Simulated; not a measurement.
# Cr2Se2, a composed functional: a self-consistent calculation at fixed positions

Program: an electronic-structure code (development build), plane waves with its own PAW datasets. The cell is a known structure type with other elements put in, at an estimated volume. It was generated, and needn't be a real material.

## Input

Lengths are in Å, energies in eV and positions fractional. Keys for the starting density, mixing and convergence are left out.

```yaml
crystal:
  lattice:
    - [2.03387628, 3.1433121, 0.0]
    - [2.03387628, -3.1433121, 0.0]
    - [1.30172388, 0.0, -6.3415162]
  atoms:
    - { symbol: Cr, position: [0.0, 0.0, 0.0], spin: 3.0 }
    - { symbol: Cr, position: [0.0, 0.0, 0.5], spin: -3.0 }
    - { symbol: Se, position: [0.32, 0.68, 0.75] }
    - { symbol: Se, position: [0.68, 0.32, 0.25] }
kpoints:
  mp_grid: { grid: [5, 5, 3], shift: [0, 0, 0] }
magnetization:
  spin_polarized: true
scf:
  occupations: { method: fermi_dirac }
hamiltonian:
  pseudopotentials: { kind: paw }
  xc:
    exchange: pbe
    correlation: pbe
    exx: { coeff: 0.351, omega: 0.231 }
basis:
  ecutwfc: 420
```

## Result

- Free energy: -17699.2093 eV per cell, -4424.8023 eV per atom (its zero depends on the PAW datasets)
- Energy extrapolated to zero smearing: -17699.2093 eV per cell
- Valence electrons: 60
- k-points at the start of the run: 38
- Spin: collinear
- Total spin moment of the cell: about 0.0 μB

Electrons near each atom are the smooth valence density's integral over a sphere (radii in Å: Cr 1.40, Se 1.40). The spheres may overlap, only waves up to 11 Å⁻¹ are summed, and the values aren't ionic charges. The spin moments are the program's own, from other spheres that don't overlap.

| Atom | Electrons | Spin moment, μB |
|---|---|---|
| Cr 1 | 12.99 | 3.58 |
| Cr 2 | 12.99 | -3.58 |
| Se 3 | 15.22 | 0.00 |
| Se 4 | 15.22 | 0.00 |

Long-wave Fourier components of the smooth valence density, as the integral over the cell of the density times exp(-iG·r), in electrons:

| h k l | d, Å | Re | Im |
|---|---|---|---|
| 0 1 0 | 3.366 | 10.1 | 0.00 |
| 1 0 0 | 3.366 | 10.1 | 0.00 |
| 0 1 1 | 3.207 | -20.6 | 0.00 |
| 1 0 1 | 3.207 | 20.6 | 0.00 |
| 0 0 2 | 3.171 | -3.32 | 0.00 |
| 1 -1 0 | 3.143 | 4.89 | 0.00 |
| 1 -1 1 | 2.816 | -16.1 | 0.00 |
| 1 -1 -1 | 2.816 | 16.1 | 0.00 |
| 0 1 -1 | 2.784 | 18.8 | 0.00 |
| 1 0 -1 | 2.784 | -18.8 | 0.00 |
| 0 1 2 | 2.533 | 24.8 | 0.00 |
| 1 0 2 | 2.533 | 24.8 | 0.00 |
| 1 -1 2 | 2.232 | 26.0 | 0.00 |
| 1 -1 -2 | 2.232 | 26.0 | 0.00 |

This state isn't known to be the ground state.
